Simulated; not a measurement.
# NaRhRb2F6, a composed functional: a self-consistent calculation at fixed positions

Program: an electronic-structure code (development build), plane waves with its own PAW datasets. The cell matches entry 1539956 of the Crystallography Open Database, at 1.019 times its volume per atom.

## Input

Lengths are in Å, energies in eV and positions fractional. Keys for the starting density, mixing and convergence are left out.

```yaml
crystal:
  lattice:
    - [0.0, 4.272708, 4.272708]
    - [4.272708, 0.0, 4.272708]
    - [4.272708, 4.272708, 0.0]
  atoms:
    - { symbol: Na, position: [0.5, 0.5, 0.5] }
    - { symbol: Rh, position: [0.0, 0.0, 0.0] }
    - { symbol: Rb, position: [0.25, 0.25, 0.25] }
    - { symbol: Rb, position: [0.75, 0.75, 0.75] }
    - { symbol: F, position: [0.766, 0.234, 0.234] }
    - { symbol: F, position: [0.234, 0.766, 0.234] }
    - { symbol: F, position: [0.234, 0.766, 0.766] }
    - { symbol: F, position: [0.766, 0.234, 0.766] }
    - { symbol: F, position: [0.234, 0.234, 0.766] }
    - { symbol: F, position: [0.766, 0.766, 0.234] }
kpoints:
  mp_grid: { grid: [2, 2, 2], shift: [0, 0, 0] }
magnetization:
  spin_polarized: false
scf:
  occupations: { method: fermi_dirac }
hamiltonian:
  pseudopotentials: { kind: paw }
  xc:
    exchange: hjs_pbesol
    correlation: pbesol
    exx: { coeff: 0.182, omega: 0.214 }
basis:
  ecutwfc: 420
```

## Result

The hybrid ran on the mesh above. Its free energy and density were then corrected to a 4×4×4 mesh, by adding the change that a PBEsol run showed between the two meshes.

- Free energy: -19109.3250 eV per cell, -1910.9325 eV per atom (its zero depends on the PAW datasets)
- Valence electrons: 86
- k-points at the start of the run: 3
- Spin: not polarised

Electrons near each atom are the smooth valence density's integral over a sphere (radii in Å: Na 1.40, Rh 1.40, Rb 1.40, F 0.96). The spheres may overlap, only waves up to 11 Å⁻¹ are summed, and the values aren't ionic charges.

| Atom | Electrons |
|---|---|
| Na 1 | 8.41 |
| Rh 2 | 16.52 |
| Rb 3 | 7.45 |
| Rb 4 | 7.45 |
| F 5 | 6.72 |
| F 6 | 6.72 |
| F 7 | 6.72 |
| F 8 | 6.72 |
| F 9 | 6.72 |
| F 10 | 6.72 |

Long-wave Fourier components of the smooth valence density, as its integral over the cell times exp(-iG·r), in electrons:

| h k l | d, Å | Re | Im |
|---|---|---|---|
| 0 0 1 | 4.934 | 9.98 | 0.00 |
| 0 1 0 | 4.934 | 9.98 | 0.00 |
| 1 0 0 | 4.934 | 9.98 | 0.00 |
| 1 1 1 | 4.934 | 9.98 | 0.00 |
| 0 1 1 | 4.273 | 21.6 | 0.00 |
| 1 0 1 | 4.273 | 21.6 | 0.00 |
| 1 1 0 | 4.273 | 21.6 | 0.00 |
| 0 1 -1 | 3.021 | 15.0 | 0.00 |
| 1 0 -1 | 3.021 | 15.0 | 0.00 |
| 1 1 2 | 3.021 | 15.0 | 0.00 |
| 1 2 1 | 3.021 | 15.0 | 0.00 |
| 1 -1 0 | 3.021 | 15.0 | 0.00 |
| 2 1 1 | 3.021 | 15.0 | 0.00 |
| 0 1 2 | 2.576 | 1.96 | 0.00 |

This state isn't known to be the ground state.
